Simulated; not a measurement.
# B4Ce2Ir2, a composed functional: a self-consistent calculation at fixed positions

Program: an electronic-structure code (development build), plane waves with its own PAW datasets. The cell is a known structure type with other elements put in, then strained and with its atoms displaced. It was generated, and needn't be a real material.

## Input

Lengths are in Å, energies in eV and positions fractional. Keys for the starting density, mixing and convergence are left out.

```yaml
crystal:
  lattice:
    - [3.998339, 0.045603, -0.027988]
    - [1.901988, -8.159366, -0.324834]
    - [0.027465, -0.143137, -3.790629]
  atoms:
    - { symbol: B, position: [0.423688, 0.067775, 0.730286] }
    - { symbol: B, position: [0.516587, 0.941481, 0.269444] }
    - { symbol: Ce, position: [0.108141, 0.808155, 0.745015] }
    - { symbol: Ce, position: [0.877393, 0.213947, 0.24628] }
    - { symbol: B, position: [0.370674, 0.336088, 0.727367] }
    - { symbol: B, position: [0.679606, 0.631008, 0.230873] }
    - { symbol: Ir, position: [0.803874, 0.511183, 0.76299] }
    - { symbol: Ir, position: [0.174936, 0.518559, 0.267348] }
kpoints:
  mp_grid: { grid: [5, 3, 5], shift: [0.0, 0.0, 0.0] }
magnetization:
  spin_polarized: false
scf:
  occupations: { method: fermi_dirac }
  lower_state_search: standard
hamiltonian:
  pseudopotentials: { kind: paw }
  xc: { exchange: r2scan, correlation: pbesol }
basis:
  ecutwfc: 500
```

## Result

- Free energy: -37753.1635 eV per cell, -4719.1454 eV per atom (its zero depends on the PAW datasets)
- Energy extrapolated to zero smearing: -37753.0385 eV per cell
- Valence electrons: 70
- k-points at the start of the run: 38
- Spin: not polarised

Electrons near each atom are the smooth valence density's integral over a sphere (radii in Å: B 1.15, Ce 1.40, Ir 1.40). The spheres may overlap, only waves up to 11 Å⁻¹ are summed, and the values aren't ionic charges.

| Atom | Electrons |
|---|---|
| B 1 | 2.49 |
| B 2 | 2.46 |
| Ce 3 | 9.31 |
| Ce 4 | 9.31 |
| B 5 | 2.62 |
| B 6 | 3.11 |
| Ir 7 | 16.49 |
| Ir 8 | 16.52 |

Long-wave Fourier components of the smooth valence density, as its integral over the cell times exp(-iG·r), in electrons:

| h k l | d, Å | Re | Im |
|---|---|---|---|
| 0 1 0 | 8.163 | -23.5 | 2.04 |
| 0 2 0 | 4.081 | 15.2 | -3.50 |
| 1 0 0 | 3.904 | 13.8 | 0.73 |
| 1 1 0 | 3.861 | -2.93 | -0.59 |
| 0 0 1 | 3.782 | -0.87 | 0.00 |
| 0 1 1 | 3.536 | -6.60 | 0.90 |
| 0 1 -1 | 3.336 | 5.73 | -0.86 |
| 1 -1 0 | 3.259 | -12.5 | -3.30 |
| 1 2 0 | 3.185 | 5.14 | -0.91 |
| 0 2 1 | 2.885 | -6.30 | -0.06 |
| 1 1 1 | 2.748 | 10.7 | -2.20 |
| 0 3 0 | 2.721 | -19.7 | 6.80 |
| 1 0 -1 | 2.720 | 9.06 | 3.08 |
| 1 0 1 | 2.713 | -8.84 | 0.99 |

This state isn't known to be the ground state.
